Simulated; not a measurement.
# K8Hg2P4, PBE: a self-consistent calculation at fixed positions

Program: an electronic-structure code (development build), plane waves with its own PAW datasets. The cell is a slab in vacuum. It was generated, and needn't be a real material.

## Input

Lengths are in Å, energies in eV and positions fractional. Keys for the starting density, mixing and convergence are left out.

```yaml
crystal:
  lattice:
    - [5.730304, 0.0, 0.0]
    - [2.776902, -4.996316, 0.0]
    - [0.0, 0.0, 28.25713]
  atoms:
    - { symbol: K, position: [0.13527, 0.153588, 0.218516] }
    - { symbol: K, position: [0.855262, 0.861277, 0.529832] }
    - { symbol: K, position: [0.530147, 0.481882, 0.092595] }
    - { symbol: K, position: [0.246923, 0.139718, 0.422428] }
    - { symbol: Hg, position: [0.835232, 0.850445, 0.167086] }
    - { symbol: Hg, position: [0.573715, 0.450615, 0.480718] }
    - { symbol: P, position: [0.839614, 0.808007, 0.242393] }
    - { symbol: P, position: [0.540427, 0.492899, 0.559293] }
    - { symbol: P, position: [0.878115, 0.770639, 0.069581] }
    - { symbol: P, position: [0.562668, 0.530907, 0.390474] }
    - { symbol: K, position: [0.165538, 0.170739, 0.047044] }
    - { symbol: K, position: [0.897543, 0.815847, 0.356601] }
    - { symbol: K, position: [0.483577, 0.509823, 0.273065] }
    - { symbol: K, position: [0.217738, 0.153954, 0.604478] }
kpoints:
  mp_grid: { grid: [4, 4, 1], shift: [0.5, 0.5, 0.0] }
magnetization:
  spin_polarized: false
scf:
  occupations: { method: fermi_dirac }
  lower_state_search: "off"
hamiltonian:
  pseudopotentials: { kind: paw }
  xc: pbe
basis:
  ecutwfc: 420
```

## Result

- Free energy: -42955.2276 eV per cell, -3068.2305 eV per atom (its zero depends on the PAW datasets)
- Energy extrapolated to zero smearing: -42955.2167 eV per cell
- Valence electrons: 132
- k-points at the start of the run: 8
- Spin: not polarised

Electrons near each atom are the smooth valence density's integral over a sphere (radii in Å: K 1.40, Hg 1.40, P 1.39). The spheres may overlap, only waves up to 11 Å⁻¹ are summed, and the values aren't ionic charges.

| Atom | Electrons |
|---|---|
| K 1 | 7.84 |
| K 2 | 7.84 |
| K 3 | 7.84 |
| K 4 | 7.83 |
| Hg 5 | 18.79 |
| Hg 6 | 18.77 |
| P 7 | 4.75 |
| P 8 | 4.53 |
| P 9 | 4.20 |
| P 10 | 4.27 |
| K 11 | 7.84 |
| K 12 | 7.84 |
| K 13 | 7.84 |
| K 14 | 7.80 |

Long-wave Fourier components of the smooth valence density, as its integral over the cell times exp(-iG·r), in electrons:

| h k l | d, Å | Re | Im |
|---|---|---|---|
| 0 0 1 | 28.257 | -26.4 | -57.3 |
| 0 0 2 | 14.129 | 19.5 | -24.5 |
| 0 0 3 | 9.419 | -30.5 | -6.38 |
| 0 0 4 | 7.064 | 5.51 | 0.75 |
| 0 0 5 | 5.651 | 3.24 | -8.31 |
| 1 0 0 | 5.009 | -3.10 | 15.4 |
| 0 1 0 | 4.996 | -2.61 | 4.67 |
| 1 1 0 | 4.933 | 7.77 | 7.15 |
| 1 0 1 | 4.932 | 32.6 | -7.27 |
| 1 0 -1 | 4.932 | 3.85 | 3.80 |
| 0 1 1 | 4.920 | 27.6 | 4.88 |
| 0 1 -1 | 4.920 | -0.65 | 9.73 |
| 1 1 1 | 4.859 | -2.75 | 3.68 |
| 1 1 -1 | 4.859 | -28.2 | 6.12 |

This state isn't known to be the ground state.
